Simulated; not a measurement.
# V4GdLi, PBE: a self-consistent calculation at fixed positions

Program: an electronic-structure code (development build), plane waves with its own PAW datasets. The cell is a known structure type with other elements put in, at an estimated volume. It was generated, and needn't be a real material.

## Input

Lengths are in Å, energies in eV and positions fractional. Keys for the starting density, mixing and convergence are left out.

```yaml
crystal:
  lattice:
    - [4.07504749, 0.0, 0.0]
    - [-2.03752325, 3.52909539, 0.0]
    - [0.0, 0.0, 6.48677079]
  atoms:
    - { symbol: V, position: [0.6667, 0.3333, 0.22249], spin: 2.0 }
    - { symbol: V, position: [0.6666, 0.3333, 0.77751], spin: -2.0 }
    - { symbol: V, position: [0.3333, 0.6667, 0.30839], spin: 2.0 }
    - { symbol: V, position: [0.3334, 0.6667, 0.69161], spin: -2.0 }
    - { symbol: Gd, position: [0.0, 0.0, 0.0], spin: 7.0 }
    - { symbol: Li, position: [0.0, 0.0, 0.5], spin: 0.0 }
kpoints:
  mp_grid: { grid: [5, 5, 3], shift: [0.0, 0.0, 0.5] }
magnetization:
  spin_polarized: true
scf:
  occupations: { method: gaussian, width: 0.0216 }
hamiltonian:
  pseudopotentials: { kind: paw }
  xc: pbe
basis:
  ecutwfc: 420
```

## Result

- Free energy: -21181.2504 eV per cell, -3530.2084 eV per atom (its zero depends on the PAW datasets)
- Energy extrapolated to zero smearing: -21181.2498 eV per cell
- Valence electrons: 73
- k-points at the start of the run: 38
- Spin: collinear
- Total spin moment of the cell: about 2.0 μB

Electrons near each atom are the smooth valence density's integral over a sphere (radii in Å: V 1.40, Gd 1.40, Li 1.40). The spheres may overlap, only waves up to 11 Å⁻¹ are summed, and the values aren't ionic charges. The spin moments are the program's own, from other spheres that don't overlap.

| Atom | Electrons | Spin moment, μB |
|---|---|---|
| V 1 | 12.48 | -0.98 |
| V 2 | 12.48 | -0.98 |
| V 3 | 12.43 | -1.02 |
| V 4 | 12.43 | -1.02 |
| Gd 5 | 16.20 | 6.89 |
| Li 6 | 3.19 | -0.02 |

Long-wave Fourier components of the smooth valence density, as its integral over the cell times exp(-iG·r), in electrons:

| h k l | d, Å | Re | Im |
|---|---|---|---|
| 0 0 1 | 6.487 | 8.72 | 0.00 |
| 0 1 0 | 3.529 | -4.58 | -0.02 |
| 1 0 0 | 3.529 | -4.59 | 0.02 |
| 1 -1 0 | 3.529 | -4.59 | -0.02 |
| 0 0 2 | 3.243 | -16.5 | 0.00 |
| 0 1 1 | 3.100 | 10.4 | -7.86 |
| 0 1 -1 | 3.100 | 10.4 | -7.86 |
| 1 0 1 | 3.100 | 10.4 | 7.85 |
| 1 0 -1 | 3.100 | 10.4 | 7.87 |
| 1 -1 1 | 3.100 | 10.4 | -7.85 |
| 1 -1 -1 | 3.100 | 10.4 | -7.87 |
| 0 1 2 | 2.388 | 21.5 | 2.35 |
| 0 1 -2 | 2.388 | 21.5 | 2.35 |
| 1 0 2 | 2.388 | 21.5 | -2.35 |

This state isn't known to be the ground state.
